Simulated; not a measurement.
# CsEu, PBE: a self-consistent calculation at fixed positions

Program: an electronic-structure code (development build), plane waves with its own PAW datasets. The cell is a slab in vacuum. It was generated, and needn't be a real material.

## Input

Lengths are in Å, energies in eV and positions fractional. Keys for the starting density, mixing and convergence are left out.

```yaml
crystal:
  lattice:
    - [4.389682, 0.0, 0.0]
    - [0.001737, -6.192835, 0.0]
    - [0.0, 0.0, 12.579221]
  atoms:
    - { symbol: Cs, position: [0.018401, 0.740537, 0.13894] }
    - { symbol: Eu, position: [0.441857, 0.212253, 0.120501] }
kpoints:
  mp_grid: { grid: [4, 3, 1], shift: [0.5, 0.5, 0.0] }
magnetization:
  spin_polarized: true
scf:
  occupations: { method: fermi_dirac }
hamiltonian:
  pseudopotentials: { kind: paw }
  xc: pbe
basis:
  ecutwfc: 420
```

## Result

- Free energy: -14435.2086 eV per cell, -7217.6043 eV per atom (its zero depends on the PAW datasets)
- Energy extrapolated to zero smearing: -14435.1530 eV per cell
- Valence electrons: 26
- k-points at the start of the run: 6
- Spin: collinear
- Total spin moment of the cell: about 8.0 μB

Electrons near each atom are the smooth valence density's integral over a sphere (radii in Å: Cs 1.40, Eu 1.40). The spheres may overlap, only waves up to 11 Å⁻¹ are summed, and the values aren't ionic charges. The spin moments are the program's own, from other spheres that don't overlap.

| Atom | Electrons | Spin moment, μB |
|---|---|---|
| Cs 1 | 6.70 | 0.09 |
| Eu 2 | 14.80 | 7.15 |

Long-wave Fourier components of the smooth valence density, as its integral over the cell times exp(-iG·r), in electrons:

| h k l | d, Å | Re | Im |
|---|---|---|---|
| 0 0 1 | 12.579 | 17.2 | -17.6 |
| 0 0 2 | 6.290 | -0.37 | -21.2 |
| 0 1 0 | 6.193 | 2.99 | -7.46 |
| 0 1 1 | 5.556 | -2.44 | -7.80 |
| 0 1 -1 | 5.556 | 6.70 | -3.88 |
| 0 1 2 | 4.413 | -6.92 | -4.24 |
| 0 1 -2 | 4.413 | 7.36 | 1.08 |
| 1 0 0 | 4.390 | -6.56 | -4.96 |
| 0 0 3 | 4.193 | -12.4 | -12.0 |
| 1 0 1 | 4.145 | -8.51 | 0.64 |
| 1 0 -1 | 4.145 | -1.78 | -7.57 |
| 1 0 2 | 3.600 | -5.75 | 6.33 |
| 1 0 -2 | 3.600 | 3.15 | -6.60 |
| 1 1 0 | 3.582 | -6.03 | 13.0 |

This state isn't known to be the ground state.
